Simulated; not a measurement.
# Au2La2In4, PBE: a self-consistent calculation at fixed positions

Program: an electronic-structure code (development build), plane waves with its own PAW datasets. The cell is a known structure type with other elements put in, then strained and with its atoms displaced. It was generated, and needn't be a real material.

## Input

Lengths are in Å, energies in eV and positions fractional. Keys for the starting density, mixing and convergence are left out.

```yaml
crystal:
  lattice:
    - [4.905574, 0.005551, -0.012538]
    - [2.446268, -5.794682, -0.005371]
    - [0.02246, 0.001369, -8.852038]
  atoms:
    - { symbol: Au, position: [0.73242, 0.459461, 0.740933] }
    - { symbol: Au, position: [0.232619, 0.546735, 0.243421] }
    - { symbol: La, position: [0.994664, 0.90161, 0.762737] }
    - { symbol: La, position: [0.930011, 0.109419, 0.2571] }
    - { symbol: In, position: [0.374374, 0.291384, 0.944788] }
    - { symbol: In, position: [0.594805, 0.741691, 0.456419] }
    - { symbol: In, position: [0.698656, 0.732687, 0.067608] }
    - { symbol: In, position: [0.374454, 0.320245, 0.53294] }
kpoints:
  mp_grid: { grid: [4, 3, 2], shift: [0.5, 0.0, 0.5] }
magnetization:
  spin_polarized: false
scf:
  occupations: { method: fermi_dirac }
  lower_state_search: "off"
hamiltonian:
  pseudopotentials: { kind: paw }
  xc: pbe
basis:
  ecutwfc: 420
```

## Result

- Free energy: -61193.0946 eV per cell, -7649.1368 eV per atom (its zero depends on the PAW datasets)
- Energy extrapolated to zero smearing: -61192.9862 eV per cell
- Valence electrons: 112
- k-points at the start of the run: 12
- Spin: not polarised

Electrons near each atom are the smooth valence density's integral over a sphere (radii in Å: Au 1.40, La 1.40, In 1.40). The spheres may overlap, only waves up to 11 Å⁻¹ are summed, and the values aren't ionic charges.

| Atom | Electrons |
|---|---|
| Au 1 | 17.74 |
| Au 2 | 17.76 |
| La 3 | 8.08 |
| La 4 | 8.08 |
| In 5 | 11.33 |
| In 6 | 11.34 |
| In 7 | 11.35 |
| In 8 | 11.36 |

Long-wave Fourier components of the smooth valence density, as its integral over the cell times exp(-iG·r), in electrons:

| h k l | d, Å | Re | Im |
|---|---|---|---|
| 0 0 1 | 8.852 | -1.02 | -1.69 |
| 0 1 0 | 5.797 | -28.5 | 1.53 |
| 0 1 -1 | 4.851 | -10.5 | 1.21 |
| 0 1 1 | 4.849 | 14.0 | -0.97 |
| 1 0 0 | 4.521 | -12.9 | 4.01 |
| 1 1 0 | 4.514 | -2.76 | 8.45 |
| 0 0 2 | 4.426 | -11.4 | -1.25 |
| 1 0 1 | 4.035 | -12.3 | -1.07 |
| 1 1 1 | 4.029 | 9.91 | 8.85 |
| 1 0 -1 | 4.019 | 23.1 | 4.69 |
| 1 1 -1 | 4.014 | -18.8 | 0.84 |
| 0 1 -2 | 3.518 | 7.72 | -4.76 |
| 0 1 2 | 3.518 | 15.5 | 3.33 |
| 1 0 2 | 3.171 | -19.9 | -4.38 |

This state isn't known to be the ground state.
